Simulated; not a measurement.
# Sn2S6Li4, r2SCAN: a self-consistent calculation at fixed positions

Program: an electronic-structure code (development build), plane waves with its own PAW datasets. The cell is a known structure type with other elements put in, then strained and with its atoms displaced. It was generated, and needn't be a real material.

## Input

Lengths are in Å, energies in eV and positions fractional. Keys for the starting density, mixing and convergence are left out.

```yaml
crystal:
  lattice:
    - [-0.03134, 6.8825, 0.083646]
    - [5.932473, -3.468452, -0.046313]
    - [3.781836, -0.094617, -6.303503]
  atoms:
    - { symbol: Sn, position: [0.18366, 0.509876, 0.824234] }
    - { symbol: Sn, position: [0.305731, 0.465045, 0.343977] }
    - { symbol: S, position: [0.173293, 0.204417, 0.750174] }
    - { symbol: S, position: [0.028031, 0.216743, 0.230076] }
    - { symbol: S, position: [0.534218, 0.86016, 0.694759] }
    - { symbol: S, position: [0.339598, 0.900021, 0.216048] }
    - { symbol: S, position: [0.866201, 0.547415, 0.733774] }
    - { symbol: S, position: [0.717865, 0.55705, 0.236209] }
    - { symbol: Li, position: [0.507546, 0.126541, 0.826531] }
    - { symbol: Li, position: [0.613549, 0.103728, 0.334028] }
    - { symbol: Li, position: [0.795785, 0.756011, 0.901455] }
    - { symbol: Li, position: [0.975128, 0.783605, 0.369683] }
kpoints:
  mp_grid: { grid: [3, 4, 3], shift: [0.5, 0.0, 0.5] }
magnetization:
  spin_polarized: false
scf:
  occupations: { method: methfessel_paxton, width: 0.0126 }
  lower_state_search: "off"
hamiltonian:
  pseudopotentials: { kind: paw }
  xc: r2scan
basis:
  ecutwfc: 500
```

## Result

- Free energy: -18343.7039 eV per cell, -1528.6420 eV per atom (its zero depends on the PAW datasets)
- Energy extrapolated to zero smearing: -18343.7039 eV per cell
- Valence electrons: 76
- k-points at the start of the run: 19
- Spin: not polarised

Electrons near each atom are the smooth valence density's integral over a sphere (radii in Å: Sn 1.40, S 1.32, Li 1.40). The spheres may overlap, only waves up to 11 Å⁻¹ are summed, and the values aren't ionic charges.

| Atom | Electrons |
|---|---|
| Sn 1 | 12.53 |
| Sn 2 | 12.21 |
| S 3 | 5.38 |
| S 4 | 5.44 |
| S 5 | 5.56 |
| S 6 | 5.33 |
| S 7 | 5.40 |
| S 8 | 5.32 |
| Li 9 | 2.70 |
| Li 10 | 3.11 |
| Li 11 | 3.07 |
| Li 12 | 3.15 |

Long-wave Fourier components of the smooth valence density, as its integral over the cell times exp(-iG·r), in electrons:

| h k l | d, Å | Re | Im |
|---|---|---|---|
| 0 0 1 | 6.299 | -1.15 | 0.23 |
| 1 0 0 | 5.707 | 1.38 | -16.6 |
| 1 -1 0 | 5.682 | 0.15 | 14.7 |
| 0 1 1 | 5.605 | -1.96 | -1.36 |
| 0 1 0 | 5.071 | -17.6 | 0.40 |
| 1 -1 -1 | 5.068 | -0.70 | 5.99 |
| 1 0 1 | 4.944 | 4.15 | 6.03 |
| 1 0 -1 | 3.755 | 3.15 | -3.46 |
| 1 -1 1 | 3.690 | -5.11 | -7.86 |
| 0 1 2 | 3.647 | 9.85 | -11.4 |
| 2 -1 0 | 3.440 | 25.0 | -0.78 |
| 1 -2 -1 | 3.436 | 7.52 | -24.0 |
| 1 1 1 | 3.407 | -5.33 | -15.8 |
| 0 1 -1 | 3.222 | 2.28 | 2.21 |

This state isn't known to be the ground state.
